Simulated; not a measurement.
# Bi4Mg4Ba2, PBE: a self-consistent calculation at fixed positions

Program: an electronic-structure code (development build), plane waves with its own PAW datasets. The cell is strained, with displaced atoms. It was generated, and needn't be a real material.

## Input

Lengths are in Å, energies in eV and positions fractional. Keys for the starting density, mixing and convergence are left out.

```yaml
crystal:
  lattice:
    - [7.226548, 4.077515, 0.27191]
    - [-2.355668, 3.985402, 0.139395]
    - [2.547506, 4.368399, 8.442124]
  atoms:
    - { symbol: Bi, position: [0.031392, 0.376042, 0.268413] }
    - { symbol: Bi, position: [0.541783, 0.875277, 0.257357] }
    - { symbol: Bi, position: [0.465672, 0.12949, 0.732585] }
    - { symbol: Bi, position: [0.960492, 0.633408, 0.728389] }
    - { symbol: Mg, position: [0.354388, 0.686799, 0.628875] }
    - { symbol: Mg, position: [0.851204, 0.200427, 0.630407] }
    - { symbol: Mg, position: [0.145344, 0.802711, 0.369348] }
    - { symbol: Mg, position: [0.653087, 0.311651, 0.362417] }
    - { symbol: Ba, position: [0.00439, 0.005316, 0.002438] }
    - { symbol: Ba, position: [0.493988, 0.488454, 0.007] }
kpoints:
  mp_grid: { grid: [3, 4, 3], shift: [0.0, 0.0, 0.5] }
magnetization:
  spin_polarized: false
scf:
  occupations: { method: fermi_dirac }
  lower_state_search: "off"
hamiltonian:
  pseudopotentials: { kind: paw }
  xc: pbe
basis:
  ecutwfc: 420
```

## Result

- Free energy: -69186.0022 eV per cell, -6918.6002 eV per atom (its zero depends on the PAW datasets)
- Energy extrapolated to zero smearing: -69185.9989 eV per cell
- Valence electrons: 120
- k-points at the start of the run: 19
- Spin: not polarised

Electrons near each atom are the smooth valence density's integral over a sphere (radii in Å: Bi 1.40, Mg 1.40, Ba 1.40). The spheres may overlap, only waves up to 11 Å⁻¹ are summed, and the values aren't ionic charges.

| Atom | Electrons |
|---|---|
| Bi 1 | 13.10 |
| Bi 2 | 13.08 |
| Bi 3 | 13.08 |
| Bi 4 | 13.08 |
| Mg 5 | 8.90 |
| Mg 6 | 8.95 |
| Mg 7 | 8.93 |
| Mg 8 | 8.93 |
| Ba 9 | 7.39 |
| Ba 10 | 7.39 |

Long-wave Fourier components of the smooth valence density, as the integral over the cell of the density times exp(-iG·r), in electrons:

| h k l | d, Å | Re | Im |
|---|---|---|---|
| 0 0 1 | 8.212 | -14.1 | -0.93 |
| 1 0 1 | 7.599 | -0.81 | -0.70 |
| 1 0 0 | 7.207 | 0.32 | 1.12 |
| 1 0 2 | 4.712 | 0.99 | -0.37 |
| 0 1 1 | 4.521 | 1.45 | -0.23 |
| 1 0 -1 | 4.435 | -1.89 | -0.12 |
| 0 1 0 | 4.382 | -0.92 | -0.47 |
| 2 0 1 | 4.141 | -28.2 | -0.77 |
| 0 0 2 | 4.106 | -33.2 | -2.47 |
| 1 -1 0 | 4.077 | -28.0 | -0.61 |
| 1 1 1 | 3.998 | -22.3 | -0.12 |
| 2 0 2 | 3.800 | 8.91 | -1.36 |
| 1 1 2 | 3.719 | 34.8 | 0.22 |
| 1 -1 -1 | 3.681 | 8.54 | -0.44 |

This state isn't known to be the ground state.
